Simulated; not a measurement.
# Zr6Si6, r2SCAN: a self-consistent calculation at fixed positions

Program: an electronic-structure code (development build), plane waves with its own PAW datasets. The cell is a slab in vacuum. It was generated, and needn't be a real material.

## Input

Lengths are in Å, energies in eV and positions fractional. Keys for the starting density, mixing and convergence are left out.

```yaml
crystal:
  lattice:
    - [3.733287, 0.0, 0.0]
    - [0.002383, 3.754079, 0.0]
    - [0.0, 0.0, 23.900909]
  atoms:
    - { symbol: Zr, position: [0.786076, 0.061483, 0.152393] }
    - { symbol: Zr, position: [0.776109, 0.47177, 0.352129] }
    - { symbol: Zr, position: [0.763359, 0.954472, 0.557776] }
    - { symbol: Zr, position: [0.193676, 0.499519, 0.056661] }
    - { symbol: Zr, position: [0.235571, 0.007617, 0.256023] }
    - { symbol: Zr, position: [0.191464, 0.52234, 0.477663] }
    - { symbol: Si, position: [0.773595, 0.080841, 0.035596] }
    - { symbol: Si, position: [0.694978, 0.501572, 0.245076] }
    - { symbol: Si, position: [0.810393, 0.946877, 0.43535] }
    - { symbol: Si, position: [0.264965, 0.524266, 0.167483] }
    - { symbol: Si, position: [0.301401, 0.980861, 0.38579] }
    - { symbol: Si, position: [0.246962, 0.500212, 0.580854] }
kpoints:
  mp_grid: { grid: [5, 5, 1], shift: [0.5, 0.5, 0.0] }
magnetization:
  spin_polarized: false
scf:
  occupations: { method: fermi_dirac }
  lower_state_search: "off"
hamiltonian:
  pseudopotentials: { kind: paw }
  xc: r2scan
basis:
  ecutwfc: 500
```

## Result

- Free energy: -29009.0610 eV per cell, -2417.4217 eV per atom (its zero depends on the PAW datasets)
- Energy extrapolated to zero smearing: -29008.9757 eV per cell
- Valence electrons: 96
- k-points at the start of the run: 13
- Spin: not polarised

Electrons near each atom are the smooth valence density's integral over a sphere (radii in Å: Zr 1.40, Si 1.40). The spheres may overlap, only waves up to 11 Å⁻¹ are summed, and the values aren't ionic charges.

| Atom | Electrons |
|---|---|
| Zr 1 | 10.24 |
| Zr 2 | 10.18 |
| Zr 3 | 10.07 |
| Zr 4 | 10.18 |
| Zr 5 | 10.24 |
| Zr 6 | 10.30 |
| Si 7 | 3.57 |
| Si 8 | 3.82 |
| Si 9 | 4.12 |
| Si 10 | 3.82 |
| Si 11 | 3.92 |
| Si 12 | 3.53 |

Long-wave Fourier components of the smooth valence density, as its integral over the cell times exp(-iG·r), in electrons:

| h k l | d, Å | Re | Im |
|---|---|---|---|
| 0 0 1 | 23.901 | -16.5 | -43.0 |
| 0 0 2 | 11.950 | 12.4 | -12.6 |
| 0 0 3 | 7.967 | -9.18 | -1.53 |
| 0 0 4 | 5.975 | 3.86 | -13.1 |
| 0 0 5 | 4.780 | 1.02 | 0.89 |
| 0 0 6 | 3.983 | -2.31 | -9.80 |
| 0 1 0 | 3.754 | -1.00 | -1.19 |
| 1 0 0 | 3.733 | 9.14 | 0.52 |
| 0 1 1 | 3.709 | -2.69 | -6.24 |
| 0 1 -1 | 3.709 | 5.12 | -4.50 |
| 1 0 1 | 3.689 | -1.28 | -7.29 |
| 1 0 -1 | 3.689 | -0.09 | -0.84 |
| 0 1 2 | 3.582 | -11.2 | -5.49 |
| 0 1 -2 | 3.582 | -9.14 | 12.7 |

This state isn't known to be the ground state.
